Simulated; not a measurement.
# CrGa8N9, PBE +U: a self-consistent calculation at fixed positions

Program: an electronic-structure code (development build), plane waves with its own PAW datasets. The cell is a slab in vacuum. It was generated, and needn't be a real material.

## Input

Lengths are in Å, energies in eV and positions fractional. Keys for the starting density, mixing and convergence are left out.

```yaml
crystal:
  lattice:
    - [9.82576851, 0.0, 0.0]
    - [-4.91288425, 8.50936514, 0.0]
    - [0.0, 0.0, 12.0]
  atoms:
    - { symbol: Cr, position: [0.0, 0.0, 0.5], spin: 4.0 }
    - { symbol: Ga, position: [0.0, 0.333333333, 0.5] }
    - { symbol: Ga, position: [0.0, 0.666666667, 0.5] }
    - { symbol: Ga, position: [0.333333333, 0.0, 0.5] }
    - { symbol: Ga, position: [0.333333333, 0.333333333, 0.5] }
    - { symbol: Ga, position: [0.333333333, 0.666666667, 0.5] }
    - { symbol: Ga, position: [0.666666667, 0.0, 0.5] }
    - { symbol: Ga, position: [0.666666667, 0.333333333, 0.5] }
    - { symbol: Ga, position: [0.666666667, 0.666666667, 0.5] }
    - { symbol: "N", position: [0.111111111, 0.222222222, 0.5] }
    - { symbol: "N", position: [0.111111111, 0.555555556, 0.5] }
    - { symbol: "N", position: [0.111111111, 0.888888889, 0.5] }
    - { symbol: "N", position: [0.444444444, 0.222222222, 0.5] }
    - { symbol: "N", position: [0.444444444, 0.555555556, 0.5] }
    - { symbol: "N", position: [0.444444444, 0.888888889, 0.5] }
    - { symbol: "N", position: [0.777777778, 0.222222222, 0.5] }
    - { symbol: "N", position: [0.777777778, 0.555555556, 0.5] }
    - { symbol: "N", position: [0.777777778, 0.888888889, 0.5] }
kpoints:
  mp_grid: { grid: [2, 2, 1], shift: [0.0, 0.0, 0.0] }
magnetization:
  spin_polarized: true
scf:
  occupations: { method: fermi_dirac, width: 0.0584 }
hamiltonian:
  pseudopotentials: { kind: paw }
  xc: pbe
  hubbard:
    projectors: all-electron-ortho-atomic
    sites: [{ species: Cr, l: d, u_eff: 2.18 }]
basis:
  ecutwfc: 420
total_charge: -1
```

## Result

- Free energy: -37096.4327 eV per cell, -2060.9129 eV per atom (its zero depends on the PAW datasets)
- Energy extrapolated to zero smearing: -37096.4170 eV per cell
- Valence electrons: 164
- k-points at the start of the run: 2
- Spin: collinear
- Total spin moment of the cell: about 3.6 μB

Electrons near each atom are the smooth valence density's integral over a sphere (radii in Å: Cr 1.40, Ga 1.40, N 1.02). The spheres may overlap, only waves up to 11 Å⁻¹ are summed, and the values aren't ionic charges. The spin moments are the program's own, from other spheres that don't overlap.

| Atom | Electrons | Spin moment, μB |
|---|---|---|
| Cr 1 | 13.89 | 2.46 |
| Ga 2 | 12.73 | 0.01 |
| Ga 3 | 12.73 | 0.01 |
| Ga 4 | 12.73 | 0.01 |
| Ga 5 | 12.73 | 0.01 |
| Ga 6 | 12.74 | 0.00 |
| Ga 7 | 12.73 | 0.01 |
| Ga 8 | 12.74 | 0.00 |
| Ga 9 | 12.73 | 0.01 |
| N 10 | 4.95 | -0.07 |
| N 11 | 4.92 | 0.00 |
| N 12 | 4.95 | -0.07 |
| N 13 | 4.93 | 0.00 |
| N 14 | 4.92 | 0.00 |
| N 15 | 4.92 | 0.00 |
| N 16 | 4.93 | 0.00 |
| N 17 | 4.93 | 0.00 |
| N 18 | 4.95 | -0.07 |

Eigenvalues of the Hubbard occupation matrices (spin up; spin down):

- Cr 1 3d: 0.50 0.50 0.93 0.97 0.97; 0.06 0.10 0.10 0.20 0.20

Long-wave Fourier components of the smooth valence density, as its integral over the cell times exp(-iG·r), in electrons:

| h k l | d, Å | Re | Im |
|---|---|---|---|
| 0 0 1 | 12.000 | -159 | 0.00 |
| 0 1 0 | 8.509 | 0.97 | 0.02 |
| 1 0 0 | 8.509 | 0.97 | -0.02 |
| 1 -1 0 | 8.509 | 0.97 | 0.02 |
| 0 1 1 | 6.941 | -0.90 | -0.01 |
| 0 1 -1 | 6.941 | -0.90 | -0.01 |
| 1 0 1 | 6.941 | -0.90 | 0.01 |
| 1 0 -1 | 6.941 | -0.90 | 0.01 |
| 1 -1 1 | 6.941 | -0.90 | -0.01 |
| 1 -1 -1 | 6.941 | -0.90 | -0.01 |
| 0 0 2 | 6.000 | 147 | 0.00 |
| 1 1 0 | 4.913 | 0.77 | 0.00 |
| 1 -2 0 | 4.913 | 0.77 | 0.00 |
| 2 -1 0 | 4.913 | 0.77 | 0.00 |

This state isn't known to be the ground state.
